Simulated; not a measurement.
# Sr2N2W2, PBEsol: a self-consistent calculation at fixed positions

Program: an electronic-structure code (development build), plane waves with its own PAW datasets. The cell is a known structure type with other elements put in, at an estimated volume. It was generated, and needn't be a real material.

## Input

Lengths are in Å, energies in eV and positions fractional. Keys for the starting density, mixing and convergence are left out.

```yaml
crystal:
  lattice:
    - [3.980603, 0.0, 0.0]
    - [0.0, 3.980603, 0.0]
    - [0.0, 0.0, 6.821484]
  atoms:
    - { symbol: Sr, position: [0.0, 0.5, 0.155] }
    - { symbol: Sr, position: [0.5, 0.0, 0.845] }
    - { symbol: "N", position: [0.0, 0.0, 0.0] }
    - { symbol: "N", position: [0.5, 0.5, 0.0] }
    - { symbol: W, position: [0.0, 0.5, 0.68], spin: 1, spin_axis: [0.08868, 0.75312, 0.65188] }
    - { symbol: W, position: [0.5, 0.0, 0.32], spin: 1, spin_axis: [-0.40521, -0.42557, 0.80913] }
kpoints:
  mp_grid: { grid: [5, 5, 3], shift: [0.5, 0.5, 0.0] }
magnetization:
  noncollinear: true
  spin_orbit: false
scf:
  occupations: { method: methfessel_paxton, width: 0.1896 }
hamiltonian:
  pseudopotentials: { kind: paw }
  xc: pbesol
basis:
  ecutwfc: 420
```

## Result

- Free energy: -28241.3562 eV per cell, -4706.8927 eV per atom (its zero depends on the PAW datasets)
- Energy extrapolated to zero smearing: -28241.3590 eV per cell
- Valence electrons: 58
- k-points at the start of the run: 12
- Spin: spinor wavefunctions
- Total spin moment of the cell: about (0.0, 0.0, 0.0) μB

Electrons near each atom are the smooth valence density's integral over a sphere (radii in Å: Sr 1.40, N 1.02, W 1.40). The spheres may overlap, only waves up to 11 Å⁻¹ are summed, and the values aren't ionic charges. The spin moments are the program's own, under a smooth weight round each atom that overlaps its neighbours', so an atom can show some of a neighbour's spin and they needn't add up to the total.

| Atom | Electrons | Spin moment (x, y, z), μB |
|---|---|---|
| Sr 1 | 8.71 | -0.02, -0.06, 0.01 |
| Sr 2 | 8.71 | 0.02, 0.06, -0.01 |
| N 3 | 4.71 | 0.00, 0.00, 0.00 |
| N 4 | 4.71 | 0.00, 0.00, 0.00 |
| W 5 | 11.90 | 0.62, 1.49, -0.20 |
| W 6 | 11.90 | -0.62, -1.48, 0.20 |

Long-wave Fourier components of the smooth valence density, as its integral over the cell times exp(-iG·r), in electrons:

| h k l | d, Å | Re | Im |
|---|---|---|---|
| 0 0 1 | 6.822 | 8.49 | 0.00 |
| 0 1 1 | 3.438 | 0.00 | -5.93 |
| 0 1 -1 | 3.438 | 0.00 | 5.93 |
| 1 0 1 | 3.438 | 0.00 | 5.93 |
| 1 0 -1 | 3.438 | 0.00 | -5.93 |
| 0 0 2 | 3.411 | -6.84 | 0.00 |
| 1 1 0 | 2.815 | -15.6 | 0.00 |
| 1 -1 0 | 2.815 | -15.6 | 0.00 |
| 1 1 1 | 2.602 | 6.71 | 0.00 |
| 1 1 -1 | 2.602 | 6.71 | 0.00 |
| 1 -1 1 | 2.602 | 6.71 | 0.00 |
| 1 -1 -1 | 2.602 | 6.71 | 0.00 |
| 0 1 2 | 2.590 | 0.00 | 16.4 |
| 0 1 -2 | 2.590 | 0.00 | -16.4 |

This state isn't known to be the ground state.
